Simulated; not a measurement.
# Cd2Te2, r2SCAN: a self-consistent calculation at fixed positions

Program: an electronic-structure code (development build), plane waves with its own PAW datasets. The cell is a known structure type with other elements put in, then strained and with its atoms displaced. It was generated, and needn't be a real material.

## Input

Lengths are in Å, energies in eV and positions fractional. Keys for the starting density, mixing and convergence are left out.

```yaml
crystal:
  lattice:
    - [2.267485, 3.971649, -0.098596]
    - [-2.327615, 4.006365, 0.051222]
    - [-0.244505, -0.044639, 7.14571]
  atoms:
    - { symbol: Cd, position: [0.723026, 0.649429, 0.039586] }
    - { symbol: Cd, position: [0.343187, 0.338816, 0.497624] }
    - { symbol: Te, position: [0.719835, 0.621869, 0.353382] }
    - { symbol: Te, position: [0.328507, 0.330556, 0.855502] }
kpoints:
  mp_grid: { grid: [5, 5, 3], shift: [0.5, 0.0, 0.0] }
magnetization:
  spin_polarized: false
scf:
  occupations: { method: fermi_dirac }
  lower_state_search: "off"
hamiltonian:
  pseudopotentials: { kind: paw }
  xc: r2scan
basis:
  ecutwfc: 500
```

## Result

- Free energy: -30526.2093 eV per cell, -7631.5523 eV per atom (its zero depends on the PAW datasets)
- Energy extrapolated to zero smearing: -30526.2093 eV per cell
- Valence electrons: 72
- k-points at the start of the run: 38
- Spin: not polarised

Electrons near each atom are the smooth valence density's integral over a sphere (radii in Å: Cd 1.40, Te 1.40). The spheres may overlap, only waves up to 11 Å⁻¹ are summed, and the values aren't ionic charges.

| Atom | Electrons |
|---|---|
| Cd 1 | 18.99 |
| Cd 2 | 18.82 |
| Te 3 | 14.48 |
| Te 4 | 14.22 |

Long-wave Fourier components of the smooth valence density, as its integral over the cell times exp(-iG·r), in electrons:

| h k l | d, Å | Re | Im |
|---|---|---|---|
| 0 0 1 | 7.133 | -0.37 | -4.85 |
| 0 1 0 | 4.004 | -31.6 | -2.79 |
| 1 1 0 | 3.988 | -29.9 | 3.02 |
| 1 0 0 | 3.950 | -18.9 | 3.54 |
| 0 1 1 | 3.571 | 17.0 | 18.3 |
| 0 0 2 | 3.567 | 22.3 | 14.2 |
| 1 0 -1 | 3.553 | -15.5 | 16.0 |
| 1 1 -1 | 3.501 | 12.8 | -15.4 |
| 1 1 1 | 3.462 | -20.3 | -9.96 |
| 0 1 -1 | 3.417 | -14.9 | 9.40 |
| 1 0 1 | 3.365 | 22.4 | 12.4 |
| 1 0 -2 | 2.736 | -12.8 | 4.61 |
| 0 1 2 | 2.735 | -3.77 | -8.21 |
| 1 1 -2 | 2.676 | -5.68 | 8.53 |

This state isn't known to be the ground state.
